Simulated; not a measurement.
# MnI2, PBEsol: a self-consistent calculation at fixed positions

Program: an electronic-structure code (development build), plane waves with its own PAW datasets. The cell matches entry 9009110 of the Crystallography Open Database, at 1.004 times its volume per atom.

## Input

Lengths are in Å, energies in eV and positions fractional. Keys for the starting density, mixing and convergence are left out.

```yaml
crystal:
  lattice:
    - [4.16522, 0.0, 0.0]
    - [-2.08261, 3.607191, 0.0]
    - [0.0, 0.0, 6.828558]
  atoms:
    - { symbol: Mn, position: [0.0, 0.0, 0.0] }
    - { symbol: I, position: [0.33333, 0.66667, 0.25] }
    - { symbol: I, position: [0.66667, 0.33333, 0.75] }
kpoints:
  mp_grid: { grid: [5, 5, 3], shift: [0.0, 0.0, 0.5] }
magnetization:
  spin_polarized: false
scf:
  occupations: { method: gaussian, width: 0.1658 }
  lower_state_search: "off"
hamiltonian:
  pseudopotentials: { kind: paw }
  xc: pbesol
basis:
  ecutwfc: 420
```

## Result

- Free energy: -18731.5877 eV per cell, -6243.8626 eV per atom (its zero depends on the PAW datasets)
- Energy extrapolated to zero smearing: -18731.5165 eV per cell
- Valence electrons: 49
- k-points at the start of the run: 12
- Spin: not polarised

Electrons near each atom are the smooth valence density's integral over a sphere (radii in Å: Mn 1.40, I 1.40). The spheres may overlap, only waves up to 11 Å⁻¹ are summed, and the values aren't ionic charges.

| Atom | Electrons |
|---|---|
| Mn 1 | 13.90 |
| I 2 | 15.00 |
| I 3 | 15.00 |

Long-wave Fourier components of the smooth valence density, as its integral over the cell times exp(-iG·r), in electrons:

| h k l | d, Å | Re | Im |
|---|---|---|---|
| 0 0 1 | 6.829 | 13.8 | 0.00 |
| 0 1 0 | 3.607 | -0.18 | 0.00 |
| 1 0 0 | 3.607 | -0.18 | 0.00 |
| 1 -1 0 | 3.607 | -0.18 | 0.00 |
| 0 0 2 | 3.414 | -11.2 | 0.00 |
| 0 1 1 | 3.189 | 29.0 | 0.00 |
| 0 1 -1 | 3.189 | -7.66 | 0.00 |
| 1 0 1 | 3.189 | -7.66 | 0.00 |
| 1 0 -1 | 3.189 | 29.0 | 0.00 |
| 1 -1 1 | 3.189 | 29.0 | 0.00 |
| 1 -1 -1 | 3.189 | -7.66 | 0.00 |
| 0 1 2 | 2.480 | 17.4 | 0.00 |
| 0 1 -2 | 2.480 | 17.5 | 0.00 |
| 1 0 2 | 2.480 | 17.5 | 0.00 |

This state isn't known to be the ground state.
